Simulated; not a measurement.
# Zn6O8, r2SCAN: a self-consistent calculation at fixed positions

Program: an electronic-structure code (development build), plane waves with its own PAW datasets. The cell is disordered. It was generated, and needn't be a real material.

## Input

Lengths are in Å, energies in eV and positions fractional. Keys for the starting density, mixing and convergence are left out.

```yaml
crystal:
  lattice:
    - [5.368973, -1.226326, -0.346158]
    - [0.849518, 5.829314, 0.711783]
    - [-0.170611, -0.184436, 5.287362]
  atoms:
    - { symbol: Zn, position: [0.441668, 0.743893, 0.9447] }
    - { symbol: Zn, position: [0.838491, 0.993078, 0.099313] }
    - { symbol: Zn, position: [0.368085, 0.167792, 0.444896] }
    - { symbol: Zn, position: [0.984319, 0.47326, 0.70706] }
    - { symbol: Zn, position: [0.409578, 0.724177, 0.443833] }
    - { symbol: Zn, position: [0.729941, 0.42053, 0.139841] }
    - { symbol: O, position: [0.960033, 0.039024, 0.522842] }
    - { symbol: O, position: [0.445714, 0.152206, 0.973667] }
    - { symbol: O, position: [0.769968, 0.792538, 0.689392] }
    - { symbol: O, position: [0.152362, 0.993329, 0.836244] }
    - { symbol: O, position: [0.122579, 0.453811, 0.315686] }
    - { symbol: O, position: [0.050586, 0.686145, 0.057625] }
    - { symbol: O, position: [0.152769, 0.265658, 0.053412] }
    - { symbol: O, position: [0.448541, 0.421021, 0.746537] }
kpoints:
  mp_grid: { grid: [4, 3, 4], shift: [0.0, 0.0, 0.5] }
magnetization:
  spin_polarized: false
scf:
  occupations: { method: gaussian, width: 0.1778 }
  lower_state_search: "off"
hamiltonian:
  pseudopotentials: { kind: paw }
  xc: r2scan
basis:
  ecutwfc: 500
```

## Result

- Free energy: -24477.0381 eV per cell, -1748.3599 eV per atom (its zero depends on the PAW datasets)
- Energy extrapolated to zero smearing: -24476.9898 eV per cell
- Valence electrons: 120
- k-points at the start of the run: 24
- Spin: not polarised

Electrons near each atom are the smooth valence density's integral over a sphere (radii in Å: Zn 1.40, O 0.95). The spheres may overlap, only waves up to 11 Å⁻¹ are summed, and the values aren't ionic charges.

| Atom | Electrons |
|---|---|
| Zn 1 | 11.15 |
| Zn 2 | 10.95 |
| Zn 3 | 10.88 |
| Zn 4 | 10.83 |
| Zn 5 | 11.07 |
| Zn 6 | 11.01 |
| O 7 | 5.35 |
| O 8 | 5.38 |
| O 9 | 5.40 |
| O 10 | 5.36 |
| O 11 | 5.45 |
| O 12 | 5.43 |
| O 13 | 5.40 |
| O 14 | 5.45 |

Long-wave Fourier components of the smooth valence density, as its integral over the cell times exp(-iG·r), in electrons:

| h k l | d, Å | Re | Im |
|---|---|---|---|
| 0 1 0 | 5.895 | -3.39 | 0.65 |
| 1 0 0 | 5.480 | -0.12 | -7.97 |
| 0 0 1 | 5.259 | 11.2 | 0.47 |
| 1 -1 0 | 4.184 | 2.42 | 5.61 |
| 0 1 1 | 4.077 | -6.00 | -0.39 |
| 1 0 -1 | 3.955 | 0.10 | 8.50 |
| 1 1 0 | 3.862 | -4.52 | -6.11 |
| 0 1 -1 | 3.788 | 8.42 | 3.37 |
| 1 0 1 | 3.652 | 6.84 | 10.7 |
| 1 -1 -1 | 3.472 | -4.01 | -6.24 |
| 1 1 -1 | 3.125 | 4.20 | 6.06 |
| 1 -1 1 | 3.107 | -0.27 | 1.60 |
| 1 1 1 | 3.102 | 9.58 | -5.31 |
| 0 2 0 | 2.948 | 1.83 | 0.23 |

This state isn't known to be the ground state.
